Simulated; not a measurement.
# Tm3Ir8, a composed functional: a self-consistent calculation at fixed positions

Program: an electronic-structure code (development build), plane waves with its own PAW datasets. The cell is a crystal's, with a point defect. It was generated, and needn't be a real material.

## Input

Lengths are in Å, energies in eV and positions fractional. Keys for the starting density, mixing and convergence are left out.

```yaml
crystal:
  lattice:
    - [-3.916942, 7.471632, 3.558558]
    - [3.934435, -0.13074, 3.837532]
    - [3.866737, 3.742234, -0.063042]
  atoms:
    - { symbol: Tm, position: [0.506925, 0.475579, 0.980391] }
    - { symbol: Tm, position: [0.138579, 0.389354, 0.226472] }
    - { symbol: Tm, position: [0.613224, 0.864428, 0.18194] }
    - { symbol: Ir, position: [0.322133, 0.945147, 0.615634] }
    - { symbol: Ir, position: [0.825603, 0.471488, 0.640499] }
    - { symbol: Ir, position: [0.067772, 0.670215, 0.654062] }
    - { symbol: Ir, position: [0.591671, 0.233306, 0.586131] }
    - { symbol: Ir, position: [0.345405, 0.922926, 0.150856] }
    - { symbol: Ir, position: [0.803311, 0.395668, 0.160638] }
    - { symbol: Ir, position: [0.319003, 0.438187, 0.646069] }
    - { symbol: Ir, position: [0.835606, 0.912292, 0.633162] }
kpoints:
  mp_grid: { grid: [2, 4, 4], shift: [0.0, 0.0, 0.0] }
magnetization:
  spin_polarized: false
scf:
  occupations: { method: fermi_dirac }
  lower_state_search: "off"
hamiltonian:
  pseudopotentials: { kind: paw }
  xc: { exchange: slater, correlation: lyp }
basis:
  ecutwfc: 420
```

## Result

- Free energy: -130251.2244 eV per cell, -11841.0204 eV per atom (its zero depends on the PAW datasets)
- Energy extrapolated to zero smearing: -130250.5037 eV per cell
- Valence electrons: 205
- k-points at the start of the run: 20
- Spin: not polarised

Electrons near each atom are the smooth valence density's integral over a sphere (radii in Å: Tm 1.40, Ir 1.40). The spheres may overlap, only waves up to 11 Å⁻¹ are summed, and the values aren't ionic charges.

| Atom | Electrons |
|---|---|
| Tm 1 | 21.03 |
| Tm 2 | 20.84 |
| Tm 3 | 21.10 |
| Ir 4 | 15.96 |
| Ir 5 | 16.13 |
| Ir 6 | 16.03 |
| Ir 7 | 16.16 |
| Ir 8 | 16.07 |
| Ir 9 | 16.12 |
| Ir 10 | 15.94 |
| Ir 11 | 15.99 |

Long-wave Fourier components of the smooth valence density, as its integral over the cell times exp(-iG·r), in electrons:

| h k l | d, Å | Re | Im |
|---|---|---|---|
| 1 0 0 | 8.649 | -24.9 | 1.54 |
| 0 1 0 | 4.684 | -26.3 | -0.15 |
| 0 1 1 | 4.654 | -18.7 | -5.91 |
| 1 0 1 | 4.601 | -23.7 | 8.96 |
| 1 -1 0 | 4.543 | -19.3 | -2.10 |
| 0 0 1 | 4.439 | -9.47 | 1.42 |
| 1 1 1 | 4.337 | -30.5 | 4.90 |
| 2 0 0 | 4.325 | -12.8 | 2.07 |
| 1 -1 -1 | 3.895 | -21.0 | 4.20 |
| 1 1 0 | 3.795 | -14.7 | 2.50 |
| 2 0 1 | 3.767 | -12.8 | -9.65 |
| 2 -1 0 | 3.580 | -5.31 | 4.58 |
| 1 0 -1 | 3.514 | -19.9 | -3.72 |
| 2 1 1 | 3.393 | 5.99 | -10.3 |

This state isn't known to be the ground state.
